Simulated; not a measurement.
# Pb4Rb4Mn2, r2SCAN: a self-consistent calculation at fixed positions

Program: an electronic-structure code (development build), plane waves with its own PAW datasets. The cell is a known structure type with other elements put in, then strained and with its atoms displaced. It was generated, and needn't be a real material.

## Input

Lengths are in Å, energies in eV and positions fractional. Keys for the starting density, mixing and convergence are left out.

```yaml
crystal:
  lattice:
    - [0.085559, 0.036058, 7.025416]
    - [7.886969, 0.106985, 0.093765]
    - [4.002367, 7.489266, -3.428275]
  atoms:
    - { symbol: Pb, position: [0.907026, 0.284122, 0.78852] }
    - { symbol: Pb, position: [0.118944, 0.68874, 0.215933] }
    - { symbol: Pb, position: [0.594492, 0.087662, 0.21658] }
    - { symbol: Pb, position: [0.382104, 0.923978, 0.786367] }
    - { symbol: Rb, position: [0.155733, 0.179109, 0.289732] }
    - { symbol: Rb, position: [0.850582, 0.807638, 0.700706] }
    - { symbol: Rb, position: [0.355678, 0.470734, 0.710032] }
    - { symbol: Rb, position: [0.640535, 0.514752, 0.308784] }
    - { symbol: Mn, position: [0.246296, 0.993047, 0.998783] }
    - { symbol: Mn, position: [0.743987, 0.998978, 0.995663] }
kpoints:
  mp_grid: { grid: [3, 3, 3], shift: [0.5, 0.0, 0.5] }
magnetization:
  spin_polarized: false
scf:
  occupations: { method: fermi_dirac }
  lower_state_search: "off"
hamiltonian:
  pseudopotentials: { kind: paw }
  xc: r2scan
basis:
  ecutwfc: 500
```

## Result

- Free energy: -68598.6868 eV per cell, -6859.8687 eV per atom (its zero depends on the PAW datasets)
- Energy extrapolated to zero smearing: -68598.4918 eV per cell
- Valence electrons: 122
- k-points at the start of the run: 14
- Spin: not polarised

Electrons near each atom are the smooth valence density's integral over a sphere (radii in Å: Pb 1.40, Rb 1.40, Mn 1.40). The spheres may overlap, only waves up to 11 Å⁻¹ are summed, and the values aren't ionic charges.

| Atom | Electrons |
|---|---|
| Pb 1 | 12.10 |
| Pb 2 | 12.06 |
| Pb 3 | 12.04 |
| Pb 4 | 12.08 |
| Rb 5 | 7.47 |
| Rb 6 | 7.46 |
| Rb 7 | 7.46 |
| Rb 8 | 7.47 |
| Mn 9 | 14.16 |
| Mn 10 | 14.02 |

Long-wave Fourier components of the smooth valence density, as its integral over the cell times exp(-iG·r), in electrons:

| h k l | d, Å | Re | Im |
|---|---|---|---|
| 0 0 1 | 7.452 | 30.4 | 0.49 |
| 0 1 1 | 7.047 | 33.7 | 1.88 |
| 0 1 0 | 6.892 | 33.1 | -1.14 |
| 1 0 0 | 6.377 | -0.94 | -3.22 |
| 1 0 -1 | 6.330 | 1.31 | -3.83 |
| 1 1 0 | 5.307 | -0.39 | -0.06 |
| 1 -1 -1 | 5.183 | -0.81 | -1.49 |
| 1 1 1 | 4.376 | 17.5 | -0.13 |
| 1 -1 -2 | 4.276 | 16.2 | -0.59 |
| 1 1 -1 | 4.272 | -17.0 | -0.39 |
| 0 1 2 | 4.255 | 28.5 | 2.93 |
| 1 -1 0 | 4.234 | -16.7 | -0.45 |
| 0 1 -1 | 4.152 | 28.8 | -1.82 |
| 1 0 1 | 4.074 | -0.34 | 0.69 |

This state isn't known to be the ground state.
